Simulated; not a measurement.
# Te2Rb4O6, r2SCAN with spin-orbit coupling: a self-consistent calculation at fixed positions

Program: an electronic-structure code (development build), plane waves with its own PAW datasets. The cell is strained, with displaced atoms. It was generated, and needn't be a real material.

## Input

Lengths are in Å, energies in eV and positions fractional. Keys for the starting density, mixing and convergence are left out.

```yaml
crystal:
  lattice:
    - [0.089748, 6.636668, -0.018958]
    - [5.674141, -3.240497, 0.010987]
    - [-0.002009, 0.021913, -7.586966]
  atoms:
    - { symbol: Te, position: [0.352285, 0.664049, 0.641794] }
    - { symbol: Te, position: [0.633692, 0.309195, 0.382981] }
    - { symbol: Rb, position: [0.681716, 0.351854, 0.889235] }
    - { symbol: Rb, position: [0.321523, 0.669349, 0.107759] }
    - { symbol: O, position: [0.767812, 0.524391, 0.540504] }
    - { symbol: O, position: [0.250571, 0.479697, 0.452427] }
    - { symbol: Rb, position: [0.009338, 0.999115, 0.496564] }
    - { symbol: Rb, position: [0.972811, 0.976146, 0.008137] }
    - { symbol: O, position: [0.185683, 0.789873, 0.766053] }
    - { symbol: O, position: [0.35133, 0.169832, 0.21565] }
    - { symbol: O, position: [0.77886, 0.174401, 0.22665] }
    - { symbol: O, position: [0.606869, 0.791969, 0.783219] }
kpoints:
  mp_grid: { grid: [3, 3, 3], shift: [0.0, 0.0, 0.0] }
magnetization:
  noncollinear: true
  spin_orbit: true
scf:
  occupations: { method: fermi_dirac }
hamiltonian:
  pseudopotentials: { kind: paw_fr }
  xc: r2scan
basis:
  ecutwfc: 500
```

## Result

- Free energy: -30469.5901 eV per cell, -2539.1325 eV per atom (its zero depends on the PAW datasets)
- Energy extrapolated to zero smearing: -30469.5018 eV per cell
- Valence electrons: 104
- k-points at the start of the run: 14
- Spin: spinor wavefunctions, with every site's spin moment under 0.01 μB

Electrons near each atom are the smooth valence density's integral over a sphere (radii in Å: Te 1.40, Rb 1.40, O 0.95). The spheres may overlap, only waves up to 11 Å⁻¹ are summed, and the values aren't ionic charges.

| Atom | Electrons |
|---|---|
| Te 1 | 15.03 |
| Te 2 | 14.78 |
| Rb 3 | 7.46 |
| Rb 4 | 7.46 |
| O 5 | 5.80 |
| O 6 | 5.73 |
| Rb 7 | 7.49 |
| Rb 8 | 7.49 |
| O 9 | 5.65 |
| O 10 | 5.56 |
| O 11 | 5.61 |
| O 12 | 5.72 |

Long-wave Fourier components of the smooth valence density, as its integral over the cell times exp(-iG·r), in electrons:

| h k l | d, Å | Re | Im |
|---|---|---|---|
| 0 0 1 | 7.587 | -15.2 | 0.85 |
| 1 0 0 | 5.808 | -13.0 | -0.76 |
| 0 1 0 | 5.717 | -8.09 | 1.55 |
| 1 -1 0 | 5.672 | -7.92 | -0.26 |
| 1 0 1 | 4.622 | 10.7 | 0.49 |
| 1 0 -1 | 4.601 | -1.61 | 1.03 |
| 0 1 -1 | 4.567 | 43.3 | 7.90 |
| 0 1 1 | 4.565 | -16.0 | -2.10 |
| 1 -1 1 | 4.554 | -8.56 | 1.28 |
| 1 -1 -1 | 4.532 | 10.1 | 1.82 |
| 0 0 2 | 3.793 | 0.96 | -0.23 |
| 1 1 0 | 3.345 | 36.7 | 3.28 |
| 2 -1 0 | 3.317 | 30.8 | -2.27 |
| 1 -2 0 | 3.267 | 37.1 | -2.46 |

A later search on this cell and these settings reached a state 14 meV per atom lower, so the state above isn't the ground state.
